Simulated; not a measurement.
# BiCs2Cl6Na, PBE: a self-consistent calculation at fixed positions

Program: an electronic-structure code (development build), plane waves with its own PAW datasets. The cell is a known structure type with other elements put in, then strained and with its atoms displaced. It was generated, and needn't be a real material.

## Input

Lengths are in Å, energies in eV and positions fractional. Keys for the starting density, mixing and convergence are left out.

```yaml
crystal:
  lattice:
    - [0.113278, 5.207566, 5.307044]
    - [5.261622, 0.069574, 5.350748]
    - [5.274904, 5.264553, 0.056292]
  atoms:
    - { symbol: Bi, position: [0.514984, 0.488032, 0.473406] }
    - { symbol: Cs, position: [0.219064, 0.216021, 0.278766] }
    - { symbol: Cs, position: [0.748107, 0.739459, 0.798221] }
    - { symbol: Cl, position: [0.70674, 0.255736, 0.25372] }
    - { symbol: Cl, position: [0.283105, 0.771346, 0.27065] }
    - { symbol: Cl, position: [0.27741, 0.730173, 0.680651] }
    - { symbol: Cl, position: [0.752434, 0.233199, 0.734773] }
    - { symbol: Cl, position: [0.284136, 0.243864, 0.725837] }
    - { symbol: Cl, position: [0.726391, 0.745913, 0.238131] }
    - { symbol: Na, position: [0.043722, 0.07544, 0.936387] }
kpoints:
  mp_grid: { grid: [3, 3, 3], shift: [0.5, 0.0, 0.0] }
magnetization:
  spin_polarized: false
scf:
  occupations: { method: fermi_dirac }
  lower_state_search: "off"
hamiltonian:
  pseudopotentials: { kind: paw }
  xc: pbe
basis:
  ecutwfc: 420
```

## Result

- Free energy: -31713.3447 eV per cell, -3171.3345 eV per atom (its zero depends on the PAW datasets)
- Energy extrapolated to zero smearing: -31713.3447 eV per cell
- Valence electrons: 84
- k-points at the start of the run: 14
- Spin: not polarised

Electrons near each atom are the smooth valence density's integral over a sphere (radii in Å: Bi 1.40, Cs 1.40, Cl 1.28, Na 1.40). The spheres may overlap, only waves up to 11 Å⁻¹ are summed, and the values aren't ionic charges.

| Atom | Electrons |
|---|---|
| Bi 1 | 13.16 |
| Cs 2 | 6.70 |
| Cs 3 | 6.70 |
| Cl 4 | 6.35 |
| Cl 5 | 6.40 |
| Cl 6 | 6.37 |
| Cl 7 | 6.28 |
| Cl 8 | 6.36 |
| Cl 9 | 6.29 |
| Na 10 | 8.52 |

Long-wave Fourier components of the smooth valence density, as the integral over the cell of the density times exp(-iG·r), in electrons:

| h k l | d, Å | Re | Im |
|---|---|---|---|
| 1 1 1 | 6.140 | -14.1 | -4.40 |
| 0 0 1 | 6.053 | -8.41 | 0.36 |
| 0 1 0 | 6.030 | -3.57 | -4.54 |
| 1 0 0 | 5.964 | -9.19 | -0.75 |
| 1 1 0 | 5.300 | 16.9 | -8.77 |
| 0 1 1 | 5.210 | 19.0 | 2.03 |
| 1 0 1 | 5.200 | 18.7 | 8.64 |
| 1 2 1 | 3.751 | 13.0 | -7.69 |
| 1 1 2 | 3.726 | 17.3 | 0.46 |
| 2 1 1 | 3.716 | 15.2 | 1.64 |
| 0 1 -1 | 3.708 | 12.6 | -3.94 |
| 1 0 -1 | 3.681 | 14.8 | -2.38 |
| 1 -1 0 | 3.637 | 15.8 | -0.21 |
| 2 2 1 | 3.211 | -3.89 | -5.02 |

This state isn't known to be the ground state.
